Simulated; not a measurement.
# V2Sb4, r2SCAN with spin-orbit coupling: a self-consistent calculation at fixed positions

Program: an electronic-structure code (development build), plane waves with its own PAW datasets. The cell is a known structure type with other elements put in, then strained and with its atoms displaced. It was generated, and needn't be a real material.

## Input

Lengths are in Å, energies in eV and positions fractional. Keys for the starting density, mixing and convergence are left out.

```yaml
crystal:
  lattice:
    - [5.258298, 0.020554, 0.019415]
    - [0.025053, 6.182024, 0.006753]
    - [0.013037, 0.00372, 3.475455]
  atoms:
    - { symbol: V, position: [0.012257, 0.993459, 0.982334], spin: 2, spin_axis: [0.99999, 0.00391, 0.00369] }
    - { symbol: V, position: [0.505602, 0.512492, 0.494939], spin: 2, spin_axis: [0.99999, 0.00391, 0.00369] }
    - { symbol: Sb, position: [0.229468, 0.38906, 0.016129] }
    - { symbol: Sb, position: [0.780873, 0.641198, 0.00799] }
    - { symbol: Sb, position: [0.716146, 0.1391, 0.516216] }
    - { symbol: Sb, position: [0.2829, 0.867872, 0.437217] }
kpoints:
  mp_grid: { grid: [4, 3, 5], shift: [0.5, 0.0, 0.5] }
magnetization:
  noncollinear: true
  spin_orbit: true
scf:
  occupations: { method: fermi_dirac }
hamiltonian:
  pseudopotentials: { kind: paw_fr }
  xc: r2scan
basis:
  ecutwfc: 500
```

## Result

- Free energy: -31781.2909 eV per cell, -5296.8818 eV per atom (its zero depends on the PAW datasets)
- Energy extrapolated to zero smearing: -31781.2450 eV per cell
- Valence electrons: 86
- k-points at the start of the run: 60
- Spin: spinor wavefunctions
- Total spin moment of the cell: about (2.7, 0.0, 0.0) μB

Electrons near each atom are the smooth valence density's integral over a sphere (radii in Å: V 1.40, Sb 1.40). The spheres may overlap, only waves up to 11 Å⁻¹ are summed, and the values aren't ionic charges. The spin moments are the program's own, under a smooth weight round each atom that overlaps its neighbours', so an atom can show some of a neighbour's spin and they needn't add up to the total.

| Atom | Electrons | Spin moment (x, y, z), μB |
|---|---|---|
| V 1 | 12.95 | 1.20, 0.00, 0.01 |
| V 2 | 13.12 | 1.08, 0.01, 0.00 |
| Sb 3 | 13.48 | 0.00, 0.00, 0.00 |
| Sb 4 | 13.55 | 0.01, 0.00, 0.00 |
| Sb 5 | 13.42 | -0.01, 0.00, 0.00 |
| Sb 6 | 13.61 | 0.02, 0.00, 0.00 |

Long-wave Fourier components of the smooth valence density, as its integral over the cell times exp(-iG·r), in electrons:

| h k l | d, Å | Re | Im |
|---|---|---|---|
| 0 1 0 | 6.182 | -1.04 | 2.74 |
| 1 0 0 | 5.258 | -1.20 | -0.61 |
| 1 1 0 | 4.021 | 15.4 | 0.51 |
| 1 -1 0 | 3.990 | 13.8 | -0.43 |
| 0 0 1 | 3.475 | 0.66 | -3.61 |
| 0 2 0 | 3.091 | 14.4 | -0.45 |
| 0 1 1 | 3.032 | -3.79 | 2.09 |
| 0 1 -1 | 3.027 | -9.78 | 1.17 |
| 1 0 1 | 2.909 | 18.1 | -0.07 |
| 1 0 -1 | 2.889 | 27.0 | -3.01 |
| 1 2 0 | 2.674 | 31.6 | -2.62 |
| 1 -2 0 | 2.655 | -30.7 | -5.35 |
| 1 1 1 | 2.639 | -24.6 | 2.15 |
| 2 0 0 | 2.629 | -14.6 | -0.77 |

This state isn't known to be the ground state.
